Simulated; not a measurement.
# Co2VGa, PBE with spin-orbit coupling: a self-consistent calculation at fixed positions

Program: an electronic-structure code (development build), plane waves with its own PAW datasets. The cell is strained, with displaced atoms. It was generated, and needn't be a real material.

## Input

Lengths are in Å, energies in eV and positions fractional. Keys for the starting density, mixing and convergence are left out.

```yaml
crystal:
  lattice:
    - [0.043779, 2.828471, 2.971123]
    - [2.986659, 0.02775, 2.987152]
    - [2.98448, 2.842321, 0.02993]
  atoms:
    - { symbol: Co, position: [0.258154, 0.263547, 0.238625], spin: 3, spin_axis: [0.72412, 0.68963, 0.00726] }
    - { symbol: Co, position: [0.756757, 0.755104, 0.752323], spin: -3, spin_axis: [0.72412, 0.68963, 0.00726] }
    - { symbol: V, position: [0.491982, 0.505514, 0.488486], spin: 2, spin_axis: [0.72412, 0.68963, 0.00726] }
    - { symbol: Ga, position: [0.988722, 0.980777, 0.032184] }
kpoints:
  mp_grid: { grid: [5, 5, 5], shift: [0.0, 0.5, 0.0] }
magnetization:
  noncollinear: true
  spin_orbit: true
scf:
  occupations: { method: fermi_dirac, width: 0.0812 }
hamiltonian:
  pseudopotentials: { kind: paw_fr }
  xc: pbe
basis:
  ecutwfc: 420
```

## Result

- Free energy: -16949.4603 eV per cell, -4237.3651 eV per atom (its zero depends on the PAW datasets)
- Energy extrapolated to zero smearing: -16949.4389 eV per cell
- Valence electrons: 60
- k-points at the start of the run: 125
- Spin: spinor wavefunctions
- Total spin moment of the cell: about (1.9, 0.0, 0.7) μB

Electrons near each atom are the smooth valence density's integral over a sphere (radii in Å: Co 1.39, V 1.40, Ga 1.40). The spheres may overlap, only waves up to 11 Å⁻¹ are summed, and the values aren't ionic charges. The spin moments are the program's own, under a smooth weight round each atom that overlaps its neighbours', so an atom can show some of a neighbour's spin and they needn't add up to the total.

| Atom | Electrons | Spin moment (x, y, z), μB |
|---|---|---|
| Co 1 | 16.92 | 0.86, -0.01, 0.30 |
| Co 2 | 16.93 | 0.84, -0.01, 0.29 |
| V 3 | 12.42 | 0.15, 0.00, 0.05 |
| Ga 4 | 12.53 | 0.00, 0.00, 0.00 |

Long-wave Fourier components of the smooth valence density, as the integral over the cell of the density times exp(-iG·r), in electrons:

| h k l | d, Å | Re | Im |
|---|---|---|---|
| 1 1 1 | 3.404 | 0.36 | -0.89 |
| 0 1 0 | 3.360 | -0.12 | 1.52 |
| 0 0 1 | 3.359 | 1.64 | -2.57 |
| 1 0 0 | 3.337 | 0.54 | 0.23 |
| 1 1 0 | 2.964 | -7.82 | 4.53 |
| 0 1 1 | 2.963 | -7.83 | 0.34 |
| 1 0 1 | 2.821 | -7.82 | 0.28 |
| 1 2 1 | 2.112 | 33.0 | -1.59 |
| 1 0 -1 | 2.079 | 32.4 | 0.31 |
| 1 1 2 | 2.058 | 32.1 | -1.51 |
| 2 1 1 | 2.048 | 32.1 | -1.19 |
| 0 1 -1 | 2.039 | 31.6 | -0.07 |
| 1 -1 0 | 2.029 | 32.0 | 0.36 |
| 1 2 2 | 1.794 | 1.91 | -1.26 |

This state isn't known to be the ground state.
